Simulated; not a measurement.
# PdI2Cs2Br4, r2SCAN0: a self-consistent calculation at fixed positions

Program: an electronic-structure code (development build), plane waves with its own PAW datasets. The cell is strained, with displaced atoms. It was generated, and needn't be a real material.

## Input

Lengths are in Å, energies in eV and positions fractional. Keys for the starting density, mixing and convergence are left out.

```yaml
crystal:
  lattice:
    - [-4.162198, 4.017225, 4.635725]
    - [3.960776, -4.19252, 4.611311]
    - [4.436545, 4.466867, -4.799526]
  atoms:
    - { symbol: Pd, position: [0.988256, 0.992785, 0.988774] }
    - { symbol: I, position: [0.342138, 0.348113, 0.999288] }
    - { symbol: I, position: [0.656884, 0.633136, 0.984237] }
    - { symbol: Cs, position: [0.758832, 0.273169, 0.505125] }
    - { symbol: Cs, position: [0.239224, 0.743473, 0.495409] }
    - { symbol: Br, position: [0.197538, 0.214339, 0.411995] }
    - { symbol: Br, position: [0.18594, 0.804767, 0.985428] }
    - { symbol: Br, position: [0.800545, 0.821405, 0.59874] }
    - { symbol: Br, position: [0.791201, 0.187806, 0.977565] }
kpoints:
  mp_grid: { grid: [2, 2, 2], shift: [0, 0, 0] }
magnetization:
  spin_polarized: false
scf:
  occupations: { method: fermi_dirac }
hamiltonian:
  pseudopotentials: { kind: paw }
  xc: r2scan0
basis:
  ecutwfc: 500
```

## Result

The hybrid ran on the mesh above. Its free energy and density were then corrected to a 3×3×3 mesh, by adding the change that an r2SCAN run showed between the two meshes.

- Free energy: -44592.0131 eV per cell, -4954.6681 eV per atom (its zero depends on the PAW datasets)
- Valence electrons: 98
- k-points at the start of the run: 8
- Spin: not polarised

Electrons near each atom are the smooth valence density's integral over a sphere (radii in Å: Pd 1.40, I 1.40, Cs 1.40, Br 1.40). The spheres may overlap, only waves up to 11 Å⁻¹ are summed, and the values aren't ionic charges.

| Atom | Electrons |
|---|---|
| Pd 1 | 17.60 |
| I 2 | 14.98 |
| I 3 | 14.99 |
| Cs 4 | 6.67 |
| Cs 5 | 6.67 |
| Br 6 | 6.09 |
| Br 7 | 6.31 |
| Br 8 | 6.15 |
| Br 9 | 6.27 |

Long-wave Fourier components of the smooth valence density, as the integral over the cell of the density times exp(-iG·r), in electrons:

| h k l | d, Å | Re | Im |
|---|---|---|---|
| 0 1 -1 | 6.356 | 6.26 | -1.14 |
| 1 0 -1 | 6.340 | 7.61 | 0.76 |
| 0 0 1 | 6.155 | 33.9 | 4.31 |
| 1 0 0 | 6.132 | 7.94 | 1.39 |
| 0 1 0 | 6.079 | 4.24 | -0.66 |
| 1 -1 0 | 5.774 | 34.2 | -0.99 |
| 1 1 -1 | 4.618 | 13.9 | 0.20 |
| 1 -1 1 | 4.233 | 34.6 | 0.03 |
| 1 -1 -1 | 4.189 | 34.4 | -3.33 |
| 1 1 -2 | 3.800 | 13.5 | -1.10 |
| 0 1 -2 | 3.646 | -3.35 | -0.92 |
| 1 0 -2 | 3.628 | -0.74 | -0.70 |
| 2 0 -1 | 3.614 | 12.6 | 1.77 |
| 0 2 -1 | 3.598 | 16.6 | -1.98 |

This state isn't known to be the ground state.
